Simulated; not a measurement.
# Ce2Si2O8, a composed functional: a self-consistent calculation at fixed positions

Program: an electronic-structure code (development build), plane waves with its own PAW datasets. The cell is strained, with displaced atoms. It was generated, and needn't be a real material.

## Input

Lengths are in Å, energies in eV and positions fractional. Keys for the starting density, mixing and convergence are left out.

```yaml
crystal:
  lattice:
    - [-3.46539, 3.593569, 3.108157]
    - [3.517702, -3.539297, 3.105956]
    - [3.400657, 3.474563, -3.047218]
  atoms:
    - { symbol: Ce, position: [0.869645, 0.11474, 0.723681] }
    - { symbol: Ce, position: [0.12622, 0.879453, 0.2528] }
    - { symbol: Si, position: [0.354428, 0.61326, 0.752397] }
    - { symbol: Si, position: [0.633969, 0.386784, 0.265339] }
    - { symbol: O, position: [0.249888, 0.19005, 0.076092] }
    - { symbol: O, position: [0.204086, 0.644412, 0.928239] }
    - { symbol: O, position: [0.627155, 0.185184, 0.420323] }
    - { symbol: O, position: [0.212951, 0.275633, 0.577922] }
    - { symbol: O, position: [0.729367, 0.793014, 0.909599] }
    - { symbol: O, position: [0.812332, 0.743414, 0.442143] }
    - { symbol: O, position: [0.398512, 0.800509, 0.56021] }
    - { symbol: O, position: [0.784778, 0.342471, 0.061446] }
kpoints:
  mp_grid: { grid: [4, 4, 4], shift: [0.5, 0.0, 0.0] }
magnetization:
  spin_polarized: false
scf:
  occupations: { method: fermi_dirac, width: 0.018 }
  lower_state_search: "off"
hamiltonian:
  pseudopotentials: { kind: paw }
  xc: { exchange: { rpbe: 0.38, slater: 0.62 }, correlation: pbe }
basis:
  ecutwfc: 420
```

## Result

- Free energy: -18539.6511 eV per cell, -1544.9709 eV per atom (its zero depends on the PAW datasets)
- Energy extrapolated to zero smearing: -18539.6511 eV per cell
- Valence electrons: 80
- k-points at the start of the run: 32
- Spin: not polarised

Electrons near each atom are the smooth valence density's integral over a sphere (radii in Å: Ce 1.40, Si 1.40, O 0.95). The spheres may overlap, only waves up to 11 Å⁻¹ are summed, and the values aren't ionic charges.

| Atom | Electrons |
|---|---|
| Ce 1 | 9.56 |
| Ce 2 | 9.43 |
| Si 3 | 6.85 |
| Si 4 | 6.08 |
| O 5 | 5.67 |
| O 6 | 5.87 |
| O 7 | 5.79 |
| O 8 | 5.83 |
| O 9 | 5.68 |
| O 10 | 5.82 |
| O 11 | 5.72 |
| O 12 | 5.73 |

Long-wave Fourier components of the smooth valence density, as its integral over the cell times exp(-iG·r), in electrons:

| h k l | d, Å | Re | Im |
|---|---|---|---|
| 1 -1 0 | 4.990 | 0.66 | 1.24 |
| 0 0 1 | 4.897 | -1.89 | 0.72 |
| 1 0 0 | 4.707 | 5.14 | 0.49 |
| 0 1 0 | 4.662 | 8.00 | 0.33 |
| 0 1 -1 | 4.626 | -5.05 | 0.81 |
| 1 0 -1 | 4.583 | 6.88 | -1.19 |
| 1 -1 1 | 3.533 | -21.8 | -0.21 |
| 1 -1 -1 | 3.458 | 19.4 | -2.84 |
| 1 1 -1 | 3.106 | 2.59 | -0.02 |
| 2 -1 0 | 2.833 | 6.72 | -2.49 |
| 1 0 1 | 2.817 | 4.78 | -1.06 |
| 1 -2 1 | 2.815 | 4.43 | 0.15 |
| 1 -2 0 | 2.804 | 5.37 | -0.82 |
| 0 1 1 | 2.788 | -7.04 | -1.39 |

This state isn't known to be the ground state.
